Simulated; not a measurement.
# Na4Cu2Si2O8, r2SCAN: a self-consistent calculation at fixed positions

Program: an electronic-structure code (development build), plane waves with its own PAW datasets. The cell is a known structure type with other elements put in, then strained and with its atoms displaced. It was generated, and needn't be a real material.

## Input

Lengths are in Å, energies in eV and positions fractional. Keys for the starting density, mixing and convergence are left out.

```yaml
crystal:
  lattice:
    - [7.01603, 0.028883, -0.011308]
    - [0.022382, 5.492699, 0.001478]
    - [-0.017585, 0.001386, 5.209965]
  atoms:
    - { symbol: Na, position: [0.733294, 0.689597, 0.99422] }
    - { symbol: Na, position: [0.245853, 0.323091, 0.51481] }
    - { symbol: Na, position: [0.516634, 0.166388, 0.978867] }
    - { symbol: Na, position: [0.005509, 0.830144, 0.49032] }
    - { symbol: Cu, position: [0.010084, 0.200094, 0.973735] }
    - { symbol: Cu, position: [0.519106, 0.802277, 0.527635] }
    - { symbol: Si, position: [0.254881, 0.653299, 0.010485] }
    - { symbol: Si, position: [0.760917, 0.32421, 0.471331] }
    - { symbol: O, position: [0.740155, 0.595854, 0.413567] }
    - { symbol: O, position: [0.221318, 0.400698, 0.932733] }
    - { symbol: O, position: [0.561214, 0.134631, 0.436656] }
    - { symbol: O, position: [0.053997, 0.845399, 0.942699] }
    - { symbol: O, position: [0.941915, 0.213201, 0.396613] }
    - { symbol: O, position: [0.427103, 0.760417, 0.840382] }
    - { symbol: O, position: [0.2814, 0.700318, 0.312854] }
    - { symbol: O, position: [0.785769, 0.286252, 0.806977] }
kpoints:
  mp_grid: { grid: [3, 4, 4], shift: [0.5, 0.5, 0.5] }
magnetization:
  spin_polarized: false
scf:
  occupations: { method: fermi_dirac }
  lower_state_search: "off"
hamiltonian:
  pseudopotentials: { kind: paw }
  xc: r2scan
basis:
  ecutwfc: 500
```

## Result

- Free energy: -25051.8789 eV per cell, -1565.7424 eV per atom (its zero depends on the PAW datasets)
- Energy extrapolated to zero smearing: -25051.6819 eV per cell
- Valence electrons: 130
- k-points at the start of the run: 24
- Spin: not polarised

Electrons near each atom are the smooth valence density's integral over a sphere (radii in Å: Na 1.40, Cu 1.40, Si 1.40, O 0.95). The spheres may overlap, only waves up to 11 Å⁻¹ are summed, and the values aren't ionic charges.

| Atom | Electrons |
|---|---|
| Na 1 | 8.39 |
| Na 2 | 8.40 |
| Na 3 | 8.39 |
| Na 4 | 8.49 |
| Cu 5 | 19.03 |
| Cu 6 | 19.22 |
| Si 7 | 7.74 |
| Si 8 | 7.71 |
| O 9 | 5.93 |
| O 10 | 6.01 |
| O 11 | 5.75 |
| O 12 | 5.73 |
| O 13 | 5.98 |
| O 14 | 5.92 |
| O 15 | 5.86 |
| O 16 | 5.78 |

Long-wave Fourier components of the smooth valence density, as its integral over the cell times exp(-iG·r), in electrons:

| h k l | d, Å | Re | Im |
|---|---|---|---|
| 1 0 0 | 7.016 | 0.83 | 1.33 |
| 0 1 0 | 5.493 | 6.03 | 0.47 |
| 0 0 1 | 5.210 | -1.30 | 7.31 |
| 1 1 0 | 4.342 | -1.24 | -21.4 |
| 1 -1 0 | 4.308 | 0.92 | 25.9 |
| 1 0 -1 | 4.193 | 20.5 | -0.13 |
| 1 0 1 | 4.173 | 20.6 | -4.76 |
| 0 1 1 | 3.781 | 1.97 | -18.9 |
| 0 1 -1 | 3.779 | -3.89 | -22.6 |
| 2 0 0 | 3.508 | 23.1 | -6.64 |
| 1 1 -1 | 3.340 | 1.32 | 0.14 |
| 1 1 1 | 3.331 | 11.6 | -1.42 |
| 1 -1 -1 | 3.326 | 11.8 | -1.61 |
| 1 -1 1 | 3.314 | -0.45 | -1.85 |

This state isn't known to be the ground state.
